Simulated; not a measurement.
# SrO6GeTe, PBE: a self-consistent calculation at fixed positions

Program: an electronic-structure code (development build), plane waves with its own PAW datasets. The cell is strained, with displaced atoms. It was generated, and needn't be a real material.

## Input

Lengths are in Å, energies in eV and positions fractional. Keys for the starting density, mixing and convergence are left out.

```yaml
crystal:
  lattice:
    - [2.52306, 4.501067, 0.01615]
    - [-2.50645, 4.491477, -0.026825]
    - [0.045845, -0.006575, 5.381673]
  atoms:
    - { symbol: Sr, position: [0.987301, 0.002677, 0.971641] }
    - { symbol: O, position: [0.370362, 0.587376, 0.297275] }
    - { symbol: O, position: [0.983725, 0.384354, 0.352377] }
    - { symbol: O, position: [0.63208, 0.994442, 0.311045] }
    - { symbol: O, position: [0.015192, 0.599219, 0.679371] }
    - { symbol: O, position: [0.625565, 0.400846, 0.668808] }
    - { symbol: O, position: [0.365263, 0.023323, 0.6769] }
    - { symbol: Ge, position: [0.701455, 0.623046, 0.5134] }
    - { symbol: Te, position: [0.340481, 0.333432, 0.520226] }
kpoints:
  mp_grid: { grid: [4, 4, 4], shift: [0.5, 0.5, 0.5] }
magnetization:
  spin_polarized: false
scf:
  occupations: { method: fermi_dirac }
  lower_state_search: "off"
hamiltonian:
  pseudopotentials: { kind: paw }
  xc: pbe
basis:
  ecutwfc: 420
```

## Result

- Free energy: -18219.9020 eV per cell, -2024.4336 eV per atom (its zero depends on the PAW datasets)
- Energy extrapolated to zero smearing: -18219.9020 eV per cell
- Valence electrons: 76
- k-points at the start of the run: 32
- Spin: not polarised

Electrons near each atom are the smooth valence density's integral over a sphere (radii in Å: Sr 1.40, O 0.95, Ge 1.40, Te 1.40). The spheres may overlap, only waves up to 11 Å⁻¹ are summed, and the values aren't ionic charges.

| Atom | Electrons |
|---|---|
| Sr 1 | 7.99 |
| O 2 | 5.78 |
| O 3 | 6.06 |
| O 4 | 5.74 |
| O 5 | 6.04 |
| O 6 | 6.04 |
| O 7 | 5.90 |
| Ge 8 | 15.83 |
| Te 9 | 16.44 |

Long-wave Fourier components of the smooth valence density, as the integral over the cell of the density times exp(-iG·r), in electrons:

| h k l | d, Å | Re | Im |
|---|---|---|---|
| 0 0 1 | 5.381 | -32.0 | 3.63 |
| 1 1 0 | 4.496 | -8.95 | 1.35 |
| 1 0 0 | 4.396 | -7.00 | 1.19 |
| 0 1 0 | 4.382 | -13.9 | -3.77 |
| 1 1 -1 | 3.454 | 15.4 | 2.54 |
| 1 1 1 | 3.446 | 19.0 | 0.15 |
| 1 0 1 | 3.428 | 15.2 | -0.36 |
| 0 1 -1 | 3.425 | 19.5 | 3.75 |
| 1 0 -1 | 3.382 | 12.5 | -2.14 |
| 0 1 1 | 3.372 | 21.4 | 2.50 |
| 0 0 2 | 2.691 | 5.61 | -3.02 |
| 2 1 0 | 2.579 | 10.7 | -2.09 |
| 1 2 0 | 2.571 | 6.98 | 2.70 |
| 1 -1 0 | 2.514 | 8.97 | -4.14 |

This state isn't known to be the ground state.
